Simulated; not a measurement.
# Fe2Rb2S4, PBE with spin-orbit coupling: a self-consistent calculation at fixed positions

Program: an electronic-structure code (development build), plane waves with its own PAW datasets. The cell is strained, with displaced atoms. It was generated, and needn't be a real material.

## Input

Lengths are in Å, energies in eV and positions fractional. Keys for the starting density, mixing and convergence are left out.

```yaml
crystal:
  lattice:
    - [3.823469, 6.010634, 0.092164]
    - [3.710196, -5.940861, -0.154496]
    - [2.168414, -0.086387, -5.159636]
  atoms:
    - { symbol: Fe, position: [0.020887, 0.019088, 0.73602], spin: 4, spin_axis: [0.38739, -0.01543, -0.92179] }
    - { symbol: Fe, position: [0.009274, 0.97786, 0.249227], spin: 4, spin_axis: [0.38739, -0.01543, -0.92179] }
    - { symbol: Rb, position: [0.379153, 0.640771, 0.773971] }
    - { symbol: Rb, position: [0.651245, 0.346377, 0.247297] }
    - { symbol: S, position: [0.327564, 0.099609, 0.852306] }
    - { symbol: S, position: [0.909577, 0.688132, 0.600466] }
    - { symbol: S, position: [0.70768, 0.900987, 0.124727] }
    - { symbol: S, position: [0.108406, 0.297885, 0.383792] }
kpoints:
  mp_grid: { grid: [3, 3, 4], shift: [0.0, 0.5, 0.5] }
magnetization:
  noncollinear: true
  spin_orbit: true
scf:
  occupations: { method: fermi_dirac, width: 0.0373 }
hamiltonian:
  pseudopotentials: { kind: paw_fr }
  xc: pbe
basis:
  ecutwfc: 420
```

## Result

- Free energy: -19111.4486 eV per cell, -2388.9311 eV per atom (its zero depends on the PAW datasets)
- Energy extrapolated to zero smearing: -19111.4486 eV per cell
- Valence electrons: 74
- k-points at the start of the run: 36
- Spin: spinor wavefunctions
- Total spin moment of the cell: about (0.0, 0.0, 0.0) μB

Electrons near each atom are the smooth valence density's integral over a sphere (radii in Å: Fe 1.40, Rb 1.40, S 1.32). The spheres may overlap, only waves up to 11 Å⁻¹ are summed, and the values aren't ionic charges. The spin moments are the program's own, under a smooth weight round each atom that overlaps its neighbours', so an atom can show some of a neighbour's spin and they needn't add up to the total.

| Atom | Electrons | Spin moment (x, y, z), μB |
|---|---|---|
| Fe 1 | 15.53 | -1.51, 1.50, 2.15 |
| Fe 2 | 15.54 | 1.51, -1.50, -2.15 |
| Rb 3 | 7.45 | 0.00, 0.00, 0.00 |
| Rb 4 | 7.45 | 0.00, 0.00, 0.00 |
| S 5 | 5.27 | -0.04, 0.04, 0.06 |
| S 6 | 5.30 | 0.04, -0.04, -0.07 |
| S 7 | 5.27 | 0.04, -0.03, -0.05 |
| S 8 | 5.34 | -0.04, 0.04, 0.06 |

Long-wave Fourier components of the smooth valence density, as its integral over the cell times exp(-iG·r), in electrons:

| h k l | d, Å | Re | Im |
|---|---|---|---|
| 1 0 0 | 6.075 | 23.9 | -1.89 |
| 1 -1 0 | 5.971 | 30.8 | -3.14 |
| 0 1 0 | 5.901 | 24.7 | -0.23 |
| 0 0 1 | 5.138 | -1.18 | -0.03 |
| 0 1 1 | 4.824 | -2.52 | 0.75 |
| 1 0 1 | 4.764 | 3.75 | -1.51 |
| 1 -1 -1 | 3.977 | 1.35 | 0.80 |
| 1 -1 1 | 3.817 | -4.43 | 1.96 |
| 1 1 1 | 3.605 | 5.61 | -0.20 |
| 2 -1 0 | 3.501 | 30.9 | -6.15 |
| 1 1 0 | 3.459 | 22.8 | -1.89 |
| 1 0 -1 | 3.412 | -17.4 | 1.79 |
| 1 -2 0 | 3.401 | 30.3 | -3.78 |
| 0 1 -1 | 3.329 | 8.80 | 0.82 |

This state isn't known to be the ground state.
